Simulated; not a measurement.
# Ti2Rh6, PBE: a self-consistent calculation at fixed positions

Program: an electronic-structure code (development build), plane waves with its own PAW datasets. The cell is a known structure type with other elements put in, then strained and with its atoms displaced. It was generated, and needn't be a real material.

## Input

Lengths are in Å, energies in eV and positions fractional. Keys for the starting density, mixing and convergence are left out.

```yaml
crystal:
  lattice:
    - [2.898232, 4.454421, -0.067899]
    - [-2.641517, 4.306206, -0.197877]
    - [0.10363, -0.12234, 4.352651]
  atoms:
    - { symbol: Ti, position: [0.328346, 0.349446, 0.240977] }
    - { symbol: Ti, position: [0.706419, 0.648923, 0.74703] }
    - { symbol: Rh, position: [0.84292, 0.817453, 0.269238] }
    - { symbol: Rh, position: [0.163088, 0.653024, 0.750885] }
    - { symbol: Rh, position: [0.336253, 0.81948, 0.24986] }
    - { symbol: Rh, position: [0.154669, 0.172366, 0.774659] }
    - { symbol: Rh, position: [0.834661, 0.337404, 0.255911] }
    - { symbol: Rh, position: [0.666978, 0.157387, 0.752535] }
kpoints:
  mp_grid: { grid: [4, 4, 4], shift: [0.5, 0.0, 0.5] }
magnetization:
  spin_polarized: false
scf:
  occupations: { method: fermi_dirac }
  lower_state_search: "off"
hamiltonian:
  pseudopotentials: { kind: paw }
  xc: pbe
basis:
  ecutwfc: 420
```

## Result

- Free energy: -43419.5512 eV per cell, -5427.4439 eV per atom (its zero depends on the PAW datasets)
- Energy extrapolated to zero smearing: -43419.4367 eV per cell
- Valence electrons: 126
- k-points at the start of the run: 32
- Spin: not polarised

Electrons near each atom are the smooth valence density's integral over a sphere (radii in Å: Ti 1.40, Rh 1.40). The spheres may overlap, only waves up to 11 Å⁻¹ are summed, and the values aren't ionic charges.

| Atom | Electrons |
|---|---|
| Ti 1 | 11.48 |
| Ti 2 | 11.54 |
| Rh 3 | 16.75 |
| Rh 4 | 16.75 |
| Rh 5 | 16.60 |
| Rh 6 | 16.69 |
| Rh 7 | 16.72 |
| Rh 8 | 16.63 |

Long-wave Fourier components of the smooth valence density, as its integral over the cell times exp(-iG·r), in electrons:

| h k l | d, Å | Re | Im |
|---|---|---|---|
| 1 0 0 | 4.799 | 8.66 | 1.16 |
| 0 1 0 | 4.554 | -0.73 | 0.85 |
| 1 1 0 | 4.370 | 2.15 | 1.78 |
| 0 0 1 | 4.343 | 0.61 | -0.04 |
| 0 1 -1 | 3.263 | -8.19 | -4.48 |
| 1 0 1 | 3.236 | 4.10 | -1.37 |
| 1 0 -1 | 3.204 | -4.50 | -5.41 |
| 1 1 -1 | 3.178 | 7.09 | 0.97 |
| 0 1 1 | 3.035 | 8.48 | -1.51 |
| 1 1 1 | 2.991 | -7.28 | -3.97 |
| 1 -1 0 | 2.764 | -6.83 | 0.11 |
| 2 1 0 | 2.641 | -6.41 | -3.82 |
| 1 2 0 | 2.518 | -5.59 | -1.30 |
| 2 0 0 | 2.400 | -31.2 | 1.82 |

This state isn't known to be the ground state.
